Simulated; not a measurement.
# Cs3F6I, PBE: a self-consistent calculation at fixed positions

Program: an electronic-structure code (development build), plane waves with its own PAW datasets. The cell is a known structure type with other elements put in, at an estimated volume. It was generated, and needn't be a real material.

## Input

Lengths are in Å, energies in eV and positions fractional. Keys for the starting density, mixing and convergence are left out.

```yaml
crystal:
  lattice:
    - [0.0, 5.172077, 5.172077]
    - [5.172077, 0.0, 5.172077]
    - [5.172077, 5.172077, 0.0]
  atoms:
    - { symbol: Cs, position: [0.25, 0.25, 0.25] }
    - { symbol: Cs, position: [0.75, 0.75, 0.75] }
    - { symbol: Cs, position: [0.5, 0.5, 0.5] }
    - { symbol: F, position: [0.238, 0.762, 0.762] }
    - { symbol: F, position: [0.762, 0.238, 0.762] }
    - { symbol: F, position: [0.762, 0.238, 0.238] }
    - { symbol: F, position: [0.238, 0.762, 0.238] }
    - { symbol: F, position: [0.762, 0.762, 0.238] }
    - { symbol: F, position: [0.238, 0.238, 0.762] }
    - { symbol: I, position: [0.0, 0.0, 0.0] }
kpoints:
  mp_grid: { grid: [3, 3, 3], shift: [0.0, 0.0, 0.0] }
magnetization:
  spin_polarized: false
scf:
  occupations: { method: fermi_dirac }
  lower_state_search: "off"
hamiltonian:
  pseudopotentials: { kind: paw }
  xc: pbe
basis:
  ecutwfc: 420
```

## Result

- Free energy: -29377.7424 eV per cell, -2937.7742 eV per atom (its zero depends on the PAW datasets)
- Energy extrapolated to zero smearing: -29377.5715 eV per cell
- Valence electrons: 86
- k-points at the start of the run: 4
- Spin: not polarised

Electrons near each atom are the smooth valence density's integral over a sphere (radii in Å: Cs 1.40, F 0.96, I 1.40). The spheres may overlap, only waves up to 11 Å⁻¹ are summed, and the values aren't ionic charges.

| Atom | Electrons |
|---|---|
| Cs 1 | 6.67 |
| Cs 2 | 6.67 |
| Cs 3 | 6.75 |
| F 4 | 6.59 |
| F 5 | 6.59 |
| F 6 | 6.59 |
| F 7 | 6.59 |
| F 8 | 6.59 |
| F 9 | 6.59 |
| I 10 | 14.59 |

Long-wave Fourier components of the smooth valence density, as its integral over the cell times exp(-iG·r), in electrons:

| h k l | d, Å | Re | Im |
|---|---|---|---|
| 0 0 1 | 5.972 | 10.7 | 0.00 |
| 0 1 0 | 5.972 | 10.7 | 0.00 |
| 1 0 0 | 5.972 | 10.7 | 0.00 |
| 1 1 1 | 5.972 | 10.7 | 0.00 |
| 0 1 1 | 5.172 | 21.2 | 0.00 |
| 1 0 1 | 5.172 | 21.2 | 0.00 |
| 1 1 0 | 5.172 | 21.2 | 0.00 |
| 0 1 -1 | 3.657 | 12.2 | 0.00 |
| 1 0 -1 | 3.657 | 12.2 | 0.00 |
| 1 1 2 | 3.657 | 12.2 | 0.00 |
| 1 2 1 | 3.657 | 12.2 | 0.00 |
| 1 -1 0 | 3.657 | 12.2 | 0.00 |
| 2 1 1 | 3.657 | 12.2 | 0.00 |
| 0 1 2 | 3.119 | 6.13 | 0.00 |

This state isn't known to be the ground state.
